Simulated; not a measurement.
# Nd2O3, LDA with spin-orbit coupling: a self-consistent calculation at fixed positions

Program: an electronic-structure code (development build), plane waves with its own PAW datasets. The cell is strained, with displaced atoms. It was generated, and needn't be a real material.

## Input

Lengths are in Å, energies in eV and positions fractional. Keys for the starting density, mixing and convergence are left out.

```yaml
crystal:
  lattice:
    - [3.802613, -0.015345, -0.016136]
    - [-1.914596, 3.335043, -0.018787]
    - [-0.025255, -0.048533, 5.988377]
  atoms:
    - { symbol: Nd, position: [0.309204, 0.664663, 0.256215], spin: 3, spin_axis: [0.99998, -0.00404, -0.00424] }
    - { symbol: Nd, position: [0.663578, 0.378727, 0.737592], spin: 3, spin_axis: [0.99998, -0.00404, -0.00424] }
    - { symbol: O, position: [0.250059, 0.27703, 0.999201] }
    - { symbol: O, position: [0.726287, 0.980965, 0.981258] }
    - { symbol: O, position: [0.015427, 0.790557, 0.000804] }
kpoints:
  mp_grid: { grid: [6, 5, 3], shift: [0.0, 0.0, 0.5] }
magnetization:
  noncollinear: true
  spin_orbit: true
scf:
  occupations: { method: methfessel_paxton, width: 0.1034 }
hamiltonian:
  pseudopotentials: { kind: paw_fr }
  xc: lda
basis:
  ecutwfc: 420
```

## Result

- Free energy: -15962.4442 eV per cell, -3192.4888 eV per atom (its zero depends on the PAW datasets)
- Energy extrapolated to zero smearing: -15962.4463 eV per cell
- Valence electrons: 46
- k-points at the start of the run: 90
- Spin: spinor wavefunctions
- Total spin moment of the cell: about (0.4, -0.9, -6.8) μB

Electrons near each atom are the smooth valence density's integral over a sphere (radii in Å: Nd 1.40, O 0.95). The spheres may overlap, only waves up to 11 Å⁻¹ are summed, and the values aren't ionic charges. The spin moments are the program's own, under a smooth weight round each atom that overlaps its neighbours', so an atom can show some of a neighbour's spin and they needn't add up to the total.

| Atom | Electrons | Spin moment (x, y, z), μB |
|---|---|---|
| Nd 1 | 12.02 | 0.16, -0.36, -2.87 |
| Nd 2 | 11.92 | 0.18, -0.40, -2.92 |
| O 3 | 5.79 | 0.00, 0.00, 0.01 |
| O 4 | 5.72 | 0.00, 0.00, 0.03 |
| O 5 | 5.80 | 0.00, 0.00, 0.00 |

Long-wave Fourier components of the smooth valence density, as its integral over the cell times exp(-iG·r), in electrons:

| h k l | d, Å | Re | Im |
|---|---|---|---|
| 0 0 1 | 5.988 | 15.3 | 0.62 |
| 0 1 0 | 3.327 | -4.37 | 1.73 |
| 1 -1 0 | 3.313 | -1.15 | -0.53 |
| 1 0 0 | 3.290 | -2.74 | -1.07 |
| 0 0 2 | 2.994 | 0.05 | 0.53 |
| 0 1 -1 | 2.928 | -5.00 | 1.39 |
| 1 0 -1 | 2.902 | 15.7 | 0.37 |
| 1 -1 1 | 2.900 | 15.5 | 3.58 |
| 1 -1 -1 | 2.898 | -5.74 | -1.47 |
| 0 1 1 | 2.888 | 14.7 | -0.29 |
| 1 0 1 | 2.865 | -7.88 | -1.76 |
| 0 1 -2 | 2.244 | 9.34 | -1.51 |
| 1 0 -2 | 2.231 | 6.20 | -0.20 |
| 1 -1 2 | 2.222 | 5.24 | 1.16 |

This state isn't known to be the ground state. An open f shell has many self-consistent states, and a run often ends in a higher one.
